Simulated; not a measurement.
# Rb2YF6V, r2SCAN: a self-consistent calculation at fixed positions

Program: an electronic-structure code (development build), plane waves with its own PAW datasets. The cell is a known structure type with other elements put in, then strained and with its atoms displaced. It was generated, and needn't be a real material.

## Input

Lengths are in Å, energies in eV and positions fractional. Keys for the starting density, mixing and convergence are left out.

```yaml
crystal:
  lattice:
    - [-0.000305, 4.368607, 4.374402]
    - [4.404915, -0.018131, 4.392228]
    - [4.403997, 4.385515, -0.017213]
  atoms:
    - { symbol: Rb, position: [0.271624, 0.262751, 0.227863] }
    - { symbol: Rb, position: [0.736945, 0.775719, 0.725845] }
    - { symbol: "Y", position: [0.482771, 0.520149, 0.510976] }
    - { symbol: F, position: [0.779985, 0.231059, 0.204633] }
    - { symbol: F, position: [0.220365, 0.794887, 0.235431] }
    - { symbol: F, position: [0.204801, 0.800484, 0.77974] }
    - { symbol: F, position: [0.785758, 0.235332, 0.772354] }
    - { symbol: F, position: [0.197576, 0.21684, 0.777734] }
    - { symbol: F, position: [0.766544, 0.776213, 0.250748] }
    - { symbol: V, position: [0.988769, 0.994254, 0.02645] }
kpoints:
  mp_grid: { grid: [4, 4, 4], shift: [0.5, 0.5, 0.0] }
magnetization:
  spin_polarized: false
scf:
  occupations: { method: gaussian, width: 0.0728 }
  lower_state_search: "off"
hamiltonian:
  pseudopotentials: { kind: paw }
  xc: r2scan
total_charge: 1
basis:
  ecutwfc: 500
```

## Result

- Free energy: -18211.0976 eV per cell, -1821.1098 eV per atom (its zero depends on the PAW datasets)
- Energy extrapolated to zero smearing: -18211.0710 eV per cell
- Valence electrons: 83
- k-points at the start of the run: 32
- Spin: not polarised

Electrons near each atom are the smooth valence density's integral over a sphere (radii in Å: Rb 1.40, Y 1.40, F 0.96, V 1.40). The spheres may overlap, only waves up to 11 Å⁻¹ are summed, and the values aren't ionic charges.

| Atom | Electrons |
|---|---|
| Rb 1 | 7.44 |
| Rb 2 | 7.44 |
| Y 3 | 8.63 |
| F 4 | 6.76 |
| F 5 | 6.75 |
| F 6 | 6.74 |
| F 7 | 6.72 |
| F 8 | 6.74 |
| F 9 | 6.75 |
| V 10 | 13.15 |

Long-wave Fourier components of the smooth valence density, as its integral over the cell times exp(-iG·r), in electrons:

| h k l | d, Å | Re | Im |
|---|---|---|---|
| 0 1 0 | 5.088 | 11.1 | 0.81 |
| 0 0 1 | 5.087 | 8.28 | -1.16 |
| 1 0 0 | 5.061 | 9.96 | 0.36 |
| 1 1 1 | 5.060 | 12.5 | 0.00 |
| 0 1 1 | 4.405 | 18.9 | -4.82 |
| 1 1 0 | 4.392 | 19.1 | -0.99 |
| 1 0 1 | 4.386 | 18.6 | -0.03 |
| 0 1 -1 | 3.116 | 11.7 | -3.04 |
| 1 2 1 | 3.110 | 13.4 | -4.69 |
| 1 0 -1 | 3.110 | 12.8 | -0.63 |
| 1 -1 0 | 3.108 | 13.1 | 1.13 |
| 1 1 2 | 3.107 | 12.2 | -0.70 |
| 2 1 1 | 3.091 | 13.5 | 0.61 |
| 0 2 1 | 2.657 | 1.84 | 1.05 |

This state isn't known to be the ground state.
